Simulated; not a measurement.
# Cd3HgPd4Eu4, r2SCAN: a self-consistent calculation at fixed positions

Program: an electronic-structure code (development build), plane waves with its own PAW datasets. The cell is a crystal's, with a point defect. It was generated, and needn't be a real material.

## Input

Lengths are in Å, energies in eV and positions fractional. Keys for the starting density, mixing and convergence are left out.

```yaml
crystal:
  lattice:
    - [7.575812, 0.199529, -0.249899]
    - [0.117647, 4.475301, 0.009772]
    - [-0.289365, 0.01919, 8.818353]
  atoms:
    - { symbol: Cd, position: [0.142784, 0.227364, 0.0687] }
    - { symbol: Cd, position: [0.330624, 0.731853, 0.548121] }
    - { symbol: Hg, position: [0.622834, 0.281719, 0.429275] }
    - { symbol: Cd, position: [0.859453, 0.710604, 0.930125] }
    - { symbol: Pd, position: [0.253617, 0.223053, 0.377593] }
    - { symbol: Pd, position: [0.259527, 0.743293, 0.848659] }
    - { symbol: Pd, position: [0.752466, 0.247533, 0.145513] }
    - { symbol: Pd, position: [0.728254, 0.758596, 0.641438] }
    - { symbol: Eu, position: [0.024231, 0.218515, 0.676636] }
    - { symbol: Eu, position: [0.452964, 0.785078, 0.183156] }
    - { symbol: Eu, position: [0.538008, 0.271119, 0.833733] }
    - { symbol: Eu, position: [0.98229, 0.763302, 0.323299] }
kpoints:
  mp_grid: { grid: [3, 4, 2], shift: [0.5, 0.5, 0.5] }
magnetization:
  spin_polarized: false
scf:
  occupations: { method: fermi_dirac, width: 0.0318 }
  lower_state_search: standard
hamiltonian:
  pseudopotentials: { kind: paw }
  xc: r2scan
basis:
  ecutwfc: 500
```

## Result

- Free energy: -101673.1836 eV per cell, -8472.7653 eV per atom (its zero depends on the PAW datasets)
- Energy extrapolated to zero smearing: -101673.1345 eV per cell
- Valence electrons: 220
- k-points at the start of the run: 12
- Spin: not polarised

Electrons near each atom are the smooth valence density's integral over a sphere (radii in Å: Cd 1.40, Hg 1.40, Pd 1.40, Eu 1.40). The spheres may overlap, only waves up to 11 Å⁻¹ are summed, and the values aren't ionic charges.

| Atom | Electrons |
|---|---|
| Cd 1 | 18.75 |
| Cd 2 | 18.84 |
| Hg 3 | 18.63 |
| Cd 4 | 18.76 |
| Pd 5 | 17.36 |
| Pd 6 | 17.26 |
| Pd 7 | 17.25 |
| Pd 8 | 17.24 |
| Eu 9 | 14.64 |
| Eu 10 | 14.65 |
| Eu 11 | 14.64 |
| Eu 12 | 14.67 |

Long-wave Fourier components of the smooth valence density, as its integral over the cell times exp(-iG·r), in electrons:

| h k l | d, Å | Re | Im |
|---|---|---|---|
| 0 0 1 | 8.804 | -3.07 | -1.31 |
| 1 0 0 | 7.556 | -1.41 | -5.17 |
| 1 0 -1 | 5.930 | 19.1 | 4.96 |
| 1 0 1 | 5.556 | 13.3 | 6.78 |
| 0 1 0 | 4.471 | 0.81 | 0.57 |
| 0 0 2 | 4.402 | 3.79 | 4.70 |
| 0 1 1 | 3.997 | -26.2 | -8.54 |
| 0 1 -1 | 3.975 | 24.9 | 3.60 |
| 1 1 0 | 3.940 | 7.55 | -6.46 |
| 1 0 -2 | 3.917 | -12.7 | -1.22 |
| 2 0 0 | 3.778 | -26.6 | -2.39 |
| 1 -1 0 | 3.761 | 0.77 | -8.15 |
| 1 0 2 | 3.699 | 11.1 | -10.5 |
| 1 1 -1 | 3.635 | -8.18 | -3.48 |

This state isn't known to be the ground state.
